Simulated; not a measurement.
# Ti2V4O8, PBE +U: a self-consistent calculation at fixed positions

Program: an electronic-structure code (development build), plane waves with its own PAW datasets. The cell is a known structure type with other elements put in, at an estimated volume. It was generated, and needn't be a real material.

## Input

Lengths are in Å, energies in eV and positions fractional. Keys for the starting density, mixing and convergence are left out.

```yaml
crystal:
  lattice:
    - [0.0, 4.26150097, 4.26150097]
    - [4.26150097, 0.0, 4.26150097]
    - [4.26150097, 4.26150097, 0.0]
  atoms:
    - { symbol: Ti, position: [0.125, 0.125, 0.125] }
    - { symbol: Ti, position: [0.875, 0.875, 0.875] }
    - { symbol: V, position: [0.5, 0.5, 0.5] }
    - { symbol: V, position: [0.0, 0.5, 0.5] }
    - { symbol: V, position: [0.5, 0.5, 0.0] }
    - { symbol: V, position: [0.5, 0.0, 0.5] }
    - { symbol: O, position: [0.2662, 0.2662, 0.2662] }
    - { symbol: O, position: [0.2986, 0.7338, 0.7338] }
    - { symbol: O, position: [0.2662, 0.2662, 0.7014] }
    - { symbol: O, position: [0.7338, 0.2986, 0.7338] }
    - { symbol: O, position: [0.7014, 0.2662, 0.2662] }
    - { symbol: O, position: [0.7338, 0.7338, 0.7338] }
    - { symbol: O, position: [0.2662, 0.7014, 0.2662] }
    - { symbol: O, position: [0.7338, 0.7338, 0.2986] }
kpoints:
  mp_grid: { grid: [4, 4, 4], shift: [0.0, 0.0, 0.0] }
magnetization:
  spin_polarized: true
scf:
  occupations: { method: fermi_dirac, width: 0.0473 }
hamiltonian:
  pseudopotentials: { kind: paw }
  xc: pbe
  hubbard:
    projectors: all-electron-ortho-atomic
    sites:
      - { species: Ti, l: d, u_eff: 1.83 }
      - { species: V, l: d, u_eff: 2.34 }
basis:
  ecutwfc: 420
```

## Result

- Free energy: -21190.1068 eV per cell, -1513.5791 eV per atom (its zero depends on the PAW datasets)
- Energy extrapolated to zero smearing: -21190.0942 eV per cell
- Valence electrons: 124
- k-points at the start of the run: 36 (the crystal's symmetry wasn't imposed)
- Spin: collinear
- Total spin moment of the cell: about 0.0 μB

Electrons near each atom are the smooth valence density's integral over a sphere (radii in Å: Ti 1.40, V 1.40, O 0.95). The spheres may overlap, only waves up to 11 Å⁻¹ are summed, and the values aren't ionic charges. The spin moments are the program's own, from other spheres that don't overlap.

| Atom | Electrons | Spin moment, μB |
|---|---|---|
| Ti 1 | 10.97 | -0.93 |
| Ti 2 | 10.97 | 0.93 |
| V 3 | 12.98 | 1.66 |
| V 4 | 12.98 | -1.66 |
| V 5 | 12.99 | 1.66 |
| V 6 | 12.98 | -1.66 |
| O 7 | 5.80 | 0.03 |
| O 8 | 5.80 | -0.03 |
| O 9 | 5.80 | 0.03 |
| O 10 | 5.80 | -0.03 |
| O 11 | 5.80 | 0.00 |
| O 12 | 5.80 | 0.00 |
| O 13 | 5.80 | 0.00 |
| O 14 | 5.80 | 0.00 |

Long-wave Fourier components of the smooth valence density, as its integral over the cell times exp(-iG·r), in electrons:

| h k l | d, Å | Re | Im |
|---|---|---|---|
| 0 0 1 | 4.921 | -14.5 | 0.01 |
| 0 1 0 | 4.921 | -14.5 | -0.01 |
| 1 0 0 | 4.921 | -14.5 | -0.01 |
| 1 1 1 | 4.921 | 14.5 | 0.01 |
| 0 1 -1 | 3.013 | 16.1 | -0.01 |
| 1 0 -1 | 3.013 | 16.1 | -0.01 |
| 1 1 2 | 3.013 | -15.9 | 0.00 |
| 1 2 1 | 3.013 | -16.1 | 0.01 |
| 1 -1 0 | 3.013 | 15.9 | 0.00 |
| 2 1 1 | 3.013 | -16.1 | 0.01 |
| 0 1 2 | 2.570 | -22.3 | -0.01 |
| 0 2 1 | 2.570 | -22.3 | 0.01 |
| 1 0 2 | 2.570 | -22.3 | -0.01 |
| 1 1 -1 | 2.570 | 22.3 | 0.01 |

This state isn't known to be the ground state.
